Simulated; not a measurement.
# H2Te6, r2SCAN: a self-consistent calculation at fixed positions

Program: an electronic-structure code (development build), plane waves with its own PAW datasets. The cell is a known structure type with other elements put in, then strained and with its atoms displaced. It was generated, and needn't be a real material.

## Input

Lengths are in Å, energies in eV and positions fractional. Keys for the starting density, mixing and convergence are left out.

```yaml
crystal:
  lattice:
    - [3.25993, 5.650108, 0.002693]
    - [-3.271871, 5.657002, -0.008642]
    - [0.010381, -0.003146, 5.987938]
  atoms:
    - { symbol: H, position: [0.97083, 0.013205, 0.979976] }
    - { symbol: H, position: [0.025318, 0.001148, 0.520833] }
    - { symbol: Te, position: [0.310178, 0.682001, 0.249559] }
    - { symbol: Te, position: [0.34496, 0.993043, 0.765719] }
    - { symbol: Te, position: [0.003973, 0.31835, 0.243474] }
    - { symbol: Te, position: [0.679137, 0.305732, 0.743107] }
    - { symbol: Te, position: [0.692069, 0.982865, 0.256112] }
    - { symbol: Te, position: [0.999733, 0.677324, 0.737433] }
kpoints:
  mp_grid: { grid: [3, 3, 3], shift: [0.5, 0.5, 0.5] }
magnetization:
  spin_polarized: false
scf:
  occupations: { method: fermi_dirac, width: 0.0633 }
  lower_state_search: "off"
hamiltonian:
  pseudopotentials: { kind: paw }
  xc: r2scan
basis:
  ecutwfc: 500
```

## Result

- Free energy: -41993.0975 eV per cell, -5249.1372 eV per atom (its zero depends on the PAW datasets)
- Energy extrapolated to zero smearing: -41993.0376 eV per cell
- Valence electrons: 98
- k-points at the start of the run: 14
- Spin: not polarised

Electrons near each atom are the smooth valence density's integral over a sphere (radii in Å: H 0.66, Te 1.40). The spheres may overlap, only waves up to 11 Å⁻¹ are summed, and the values aren't ionic charges.

| Atom | Electrons |
|---|---|
| H 1 | 0.48 |
| H 2 | 0.47 |
| Te 3 | 13.80 |
| Te 4 | 13.79 |
| Te 5 | 13.79 |
| Te 6 | 13.80 |
| Te 7 | 13.80 |
| Te 8 | 13.79 |

Long-wave Fourier components of the smooth valence density, as its integral over the cell times exp(-iG·r), in electrons:

| h k l | d, Å | Re | Im |
|---|---|---|---|
| 0 0 1 | 5.988 | -0.25 | 0.11 |
| 0 1 0 | 5.661 | 6.74 | 1.39 |
| 1 1 0 | 5.654 | 3.44 | 2.37 |
| 1 0 0 | 5.651 | 5.42 | 0.78 |
| 0 1 -1 | 4.121 | -0.21 | -1.59 |
| 1 0 1 | 4.115 | -1.90 | -4.53 |
| 1 1 -1 | 4.113 | 0.49 | -1.78 |
| 1 1 1 | 4.109 | -1.83 | -3.16 |
| 0 1 1 | 4.106 | 2.34 | -0.02 |
| 1 0 -1 | 4.105 | 0.44 | 1.31 |
| 1 2 0 | 3.268 | -28.5 | -1.43 |
| 1 -1 0 | 3.266 | -29.3 | 2.01 |
| 2 1 0 | 3.261 | -26.8 | 0.89 |
| 0 0 2 | 2.994 | -54.1 | -0.55 |

This state isn't known to be the ground state.
